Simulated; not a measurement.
# Cs2Ni2Cl6, PBE: a self-consistent calculation at fixed positions

Program: an electronic-structure code (development build), plane waves with its own PAW datasets. The cell is strained, with displaced atoms. It was generated, and needn't be a real material.

## Input

Lengths are in Å, energies in eV and positions fractional. Keys for the starting density, mixing and convergence are left out.

```yaml
crystal:
  lattice:
    - [3.593714, 6.156789, 0.040055]
    - [-3.533394, 6.121963, 0.024108]
    - [0.013237, 0.030748, 6.053551]
  atoms:
    - { symbol: Cs, position: [0.343682, 0.345225, 0.692009] }
    - { symbol: Cs, position: [0.613364, 0.702275, 0.234178] }
    - { symbol: Ni, position: [0.987686, 0.960576, 0.98328] }
    - { symbol: Ni, position: [0.983721, 0.997271, 0.523754] }
    - { symbol: Cl, position: [0.157619, 0.115994, 0.235223] }
    - { symbol: Cl, position: [0.87155, 0.317089, 0.723024] }
    - { symbol: Cl, position: [0.710618, 0.158551, 0.222867] }
    - { symbol: Cl, position: [0.890343, 0.846568, 0.737579] }
    - { symbol: Cl, position: [0.160616, 0.702113, 0.26349] }
    - { symbol: Cl, position: [0.347028, 0.799255, 0.748504] }
kpoints:
  mp_grid: { grid: [3, 3, 3], shift: [0.0, 0.0, 0.5] }
magnetization:
  spin_polarized: false
scf:
  occupations: { method: fermi_dirac }
hamiltonian:
  pseudopotentials: { kind: paw }
  xc: pbe
basis:
  ecutwfc: 420
```

## Result

- Free energy: -29507.2622 eV per cell, -2950.7262 eV per atom (its zero depends on the PAW datasets)
- Energy extrapolated to zero smearing: -29507.0525 eV per cell
- Valence electrons: 96
- k-points at the start of the run: 14
- Spin: not polarised

Electrons near each atom are the smooth valence density's integral over a sphere (radii in Å: Cs 1.40, Ni 1.38, Cl 1.28). The spheres may overlap, only waves up to 11 Å⁻¹ are summed, and the values aren't ionic charges.

| Atom | Electrons |
|---|---|
| Cs 1 | 6.70 |
| Cs 2 | 6.71 |
| Ni 3 | 17.80 |
| Ni 4 | 17.80 |
| Cl 5 | 6.21 |
| Cl 6 | 6.20 |
| Cl 7 | 6.25 |
| Cl 8 | 6.64 |
| Cl 9 | 6.25 |
| Cl 10 | 6.19 |

Long-wave Fourier components of the smooth valence density, as its integral over the cell times exp(-iG·r), in electrons:

| h k l | d, Å | Re | Im |
|---|---|---|---|
| 1 0 0 | 6.190 | 34.6 | 0.67 |
| 1 1 0 | 6.139 | 39.5 | 5.84 |
| 0 1 0 | 6.138 | 35.6 | 7.01 |
| 0 0 1 | 6.053 | -2.06 | 3.77 |
| 1 0 1 | 4.347 | 0.37 | 6.73 |
| 1 1 1 | 4.333 | -3.84 | 3.99 |
| 0 1 1 | 4.313 | 2.78 | 4.52 |
| 1 0 -1 | 4.309 | -0.97 | -3.79 |
| 0 1 -1 | 4.307 | 0.37 | 4.36 |
| 1 1 -1 | 4.288 | 3.37 | -1.54 |
| 2 1 0 | 3.564 | 28.2 | 10.8 |
| 1 -1 0 | 3.563 | 27.8 | 1.74 |
| 1 2 0 | 3.534 | 27.3 | 10.6 |
| 2 0 0 | 3.095 | 19.2 | 7.01 |

This state isn't known to be the ground state.
